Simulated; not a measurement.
# ZnF6Se, a composed functional: a self-consistent calculation at fixed positions

Program: an electronic-structure code (development build), plane waves with its own PAW datasets. The cell is a known structure type with other elements put in, at an estimated volume. It was generated, and needn't be a real material.

## Input

Lengths are in Å, energies in eV and positions fractional. Keys for the starting density, mixing and convergence are left out.

```yaml
crystal:
  lattice:
    - [5.253979, 0.0, 0.0]
    - [-2.626989, 4.550081, 0.0]
    - [-2.626989, 1.516694, 4.633826]
  atoms:
    - { symbol: Zn, position: [0.5, 0.5, 0.5] }
    - { symbol: F, position: [0.421, 0.981, 0.249] }
    - { symbol: F, position: [0.019, 0.191, 0.249] }
    - { symbol: F, position: [0.809, 0.579, 0.249] }
    - { symbol: F, position: [0.579, 0.019, 0.751] }
    - { symbol: F, position: [0.981, 0.809, 0.751] }
    - { symbol: F, position: [0.191, 0.421, 0.751] }
    - { symbol: Se, position: [0.0, 0.0, 0.0] }
kpoints:
  mp_grid: { grid: [4, 4, 4], shift: [0.0, 0.0, 0.0] }
magnetization:
  spin_polarized: false
scf:
  occupations: { method: gaussian, width: 0.0168 }
  lower_state_search: "off"
hamiltonian:
  pseudopotentials: { kind: paw }
  xc: { exchange: { rpbe: 0.8, pbe: 0.2 }, correlation: lda }
basis:
  ecutwfc: 420
```

## Result

- Free energy: -13781.5742 eV per cell, -1722.6968 eV per atom (its zero depends on the PAW datasets)
- Energy extrapolated to zero smearing: -13781.5742 eV per cell
- Valence electrons: 70
- k-points at the start of the run: 14
- Spin: not polarised

Electrons near each atom are the smooth valence density's integral over a sphere (radii in Å: Zn 1.40, F 0.96, Se 1.40). The spheres may overlap, only waves up to 11 Å⁻¹ are summed, and the values aren't ionic charges.

| Atom | Electrons |
|---|---|
| Zn 1 | 10.45 |
| F 2 | 6.66 |
| F 3 | 6.66 |
| F 4 | 6.66 |
| F 5 | 6.66 |
| F 6 | 6.66 |
| F 7 | 6.66 |
| Se 8 | 15.08 |

Long-wave Fourier components of the smooth valence density, as its integral over the cell times exp(-iG·r), in electrons:

| h k l | d, Å | Re | Im |
|---|---|---|---|
| 0 0 1 | 4.634 | 3.30 | 0.00 |
| 0 1 0 | 4.324 | 8.92 | 0.00 |
| 1 0 0 | 4.324 | 8.92 | 0.00 |
| 1 -1 -1 | 4.324 | 8.92 | 0.00 |
| 0 1 1 | 3.807 | 16.9 | 0.00 |
| 1 -1 0 | 3.807 | 16.9 | 0.00 |
| 1 0 -1 | 3.807 | 16.9 | 0.00 |
| 0 1 -1 | 2.762 | 21.5 | 0.00 |
| 1 0 1 | 2.762 | 21.5 | 0.00 |
| 1 -1 -2 | 2.762 | 21.5 | 0.00 |
| 1 -2 -1 | 2.627 | 4.02 | 0.00 |
| 2 -1 -1 | 2.627 | 4.02 | 0.00 |
| 1 1 0 | 2.627 | 4.02 | 0.00 |
| 1 0 -2 | 2.372 | -2.89 | 0.00 |

This state isn't known to be the ground state.
